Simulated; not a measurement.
# Se4W2, r2SCAN with spin-orbit coupling: a self-consistent calculation at fixed positions

Program: an electronic-structure code (development build), plane waves with its own PAW datasets. The cell is a known structure type with other elements put in, at an estimated volume. It was generated, and needn't be a real material.

## Input

Lengths are in Å, energies in eV and positions fractional. Keys for the starting density, mixing and convergence are left out.

```yaml
crystal:
  lattice:
    - [3.950157, 0.0, 0.0]
    - [0.0, 3.950157, 0.0]
    - [0.0, 0.0, 8.059285]
  atoms:
    - { symbol: Se, position: [0.0, 0.0, 0.0] }
    - { symbol: Se, position: [0.5, 0.5, 0.0] }
    - { symbol: Se, position: [0.5, 0.0, 0.63] }
    - { symbol: Se, position: [0.0, 0.5, 0.37] }
    - { symbol: W, position: [0.5, 0.0, 0.27], spin: 1, spin_axis: [0.0, 0.0, 1.0] }
    - { symbol: W, position: [0.0, 0.5, 0.73], spin: 1, spin_axis: [0.0, 0.0, 1.0] }
kpoints:
  mp_grid: { grid: [5, 5, 3], shift: [0.5, 0.5, 0.5] }
magnetization:
  noncollinear: true
  spin_orbit: true
scf:
  occupations: { method: fermi_dirac }
hamiltonian:
  pseudopotentials: { kind: paw_fr }
  xc: r2scan
basis:
  ecutwfc: 500
```

## Result

- Free energy: -42641.1400 eV per cell, -7106.8567 eV per atom (its zero depends on the PAW datasets)
- Energy extrapolated to zero smearing: -42641.0959 eV per cell
- Valence electrons: 92
- k-points at the start of the run: 12
- Spin: spinor wavefunctions
- Total spin moment of the cell: about (0.0, 0.0, 5.2) μB

Electrons near each atom are the smooth valence density's integral over a sphere (radii in Å: Se 1.40, W 1.40). The spheres may overlap, only waves up to 11 Å⁻¹ are summed, and the values aren't ionic charges. The spin moments are the program's own, under a smooth weight round each atom that overlaps its neighbours', so an atom can show some of a neighbour's spin and they needn't add up to the total.

| Atom | Electrons | Spin moment (x, y, z), μB |
|---|---|---|
| Se 1 | 15.00 | 0.00, 0.00, -0.05 |
| Se 2 | 15.00 | 0.00, 0.00, -0.05 |
| Se 3 | 14.98 | 0.00, 0.00, -0.06 |
| Se 4 | 14.98 | 0.00, 0.00, -0.06 |
| W 5 | 11.96 | 0.00, 0.00, 1.81 |
| W 6 | 11.96 | 0.00, 0.00, 1.81 |

Long-wave Fourier components of the smooth valence density, as its integral over the cell times exp(-iG·r), in electrons:

| h k l | d, Å | Re | Im |
|---|---|---|---|
| 0 0 1 | 8.059 | 6.25 | 0.00 |
| 0 0 2 | 4.030 | 5.34 | 0.00 |
| 0 1 1 | 3.547 | 0.00 | 0.40 |
| 0 1 -1 | 3.547 | 0.00 | -0.40 |
| 1 0 1 | 3.547 | 0.00 | -0.40 |
| 1 0 -1 | 3.547 | 0.00 | 0.40 |
| 0 1 2 | 2.821 | 0.00 | -17.5 |
| 0 1 -2 | 2.821 | 0.00 | 17.5 |
| 1 0 2 | 2.821 | 0.00 | 17.5 |
| 1 0 -2 | 2.821 | 0.00 | -17.5 |
| 1 1 0 | 2.793 | -13.4 | 0.00 |
| 1 -1 0 | 2.793 | -13.4 | 0.00 |
| 0 0 3 | 2.686 | 40.3 | 0.00 |
| 1 1 1 | 2.639 | 35.0 | 0.00 |

This state isn't known to be the ground state.
